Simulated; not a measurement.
# Sn2F6, a composed functional: a self-consistent calculation at fixed positions

Program: an electronic-structure code (development build), plane waves with its own PAW datasets. The cell is a known structure type with other elements put in, at an estimated volume. It was generated, and needn't be a real material.

## Input

Lengths are in Å, energies in eV and positions fractional. Keys for the starting density, mixing and convergence are left out.

```yaml
crystal:
  lattice:
    - [2.415853, 3.640861, 0.0]
    - [2.415853, -3.640861, 0.0]
    - [0.0, 0.0, -7.086502]
  atoms:
    - { symbol: Sn, position: [0.2138, 0.7862, 0.75] }
    - { symbol: Sn, position: [0.7862, 0.2138, 0.25] }
    - { symbol: F, position: [0.6004, 0.7056, 0.75] }
    - { symbol: F, position: [0.7056, 0.6004, 0.25] }
    - { symbol: F, position: [0.0338, 0.4458, 0.9315] }
    - { symbol: F, position: [0.0338, 0.4458, 0.5685] }
    - { symbol: F, position: [0.4458, 0.0338, 0.0685] }
    - { symbol: F, position: [0.4458, 0.0338, 0.4315] }
kpoints:
  mp_grid: { grid: [5, 5, 3], shift: [0.5, 0.5, 0.0] }
magnetization:
  spin_polarized: false
scf:
  occupations: { method: cold, width: 0.0146 }
  lower_state_search: "off"
hamiltonian:
  pseudopotentials: { kind: paw }
  xc: { exchange: r2scan, correlation: pbesol }
basis:
  ecutwfc: 500
```

## Result

- Free energy: -16963.0918 eV per cell, -2120.3865 eV per atom (its zero depends on the PAW datasets)
- Energy extrapolated to zero smearing: -16963.0917 eV per cell
- Valence electrons: 70
- k-points at the start of the run: 18
- Spin: not polarised

Electrons near each atom are the smooth valence density's integral over a sphere (radii in Å: Sn 1.40, F 0.96). The spheres may overlap, only waves up to 11 Å⁻¹ are summed, and the values aren't ionic charges.

| Atom | Electrons |
|---|---|
| Sn 1 | 12.74 |
| Sn 2 | 12.74 |
| F 3 | 6.81 |
| F 4 | 6.81 |
| F 5 | 6.79 |
| F 6 | 6.79 |
| F 7 | 6.79 |
| F 8 | 6.79 |

Long-wave Fourier components of the smooth valence density, as its integral over the cell times exp(-iG·r), in electrons:

| h k l | d, Å | Re | Im |
|---|---|---|---|
| 0 1 0 | 4.026 | -1.87 | 2.81 |
| 1 0 0 | 4.026 | -1.87 | 2.81 |
| 1 -1 0 | 3.641 | -27.3 | 0.00 |
| 0 0 2 | 3.543 | -14.4 | 0.00 |
| 0 1 1 | 3.501 | -19.0 | -6.28 |
| 0 1 -1 | 3.501 | 19.0 | 6.28 |
| 1 0 1 | 3.501 | 19.0 | 6.28 |
| 1 0 -1 | 3.501 | -19.0 | -6.28 |
| 1 -1 1 | 3.238 | -4.51 | 0.00 |
| 1 -1 -1 | 3.238 | 4.51 | 0.00 |
| 0 1 2 | 2.660 | 2.36 | -11.6 |
| 0 1 -2 | 2.660 | 2.36 | -11.6 |
| 1 0 2 | 2.660 | 2.36 | -11.6 |
| 1 0 -2 | 2.660 | 2.36 | -11.6 |

This state isn't known to be the ground state.
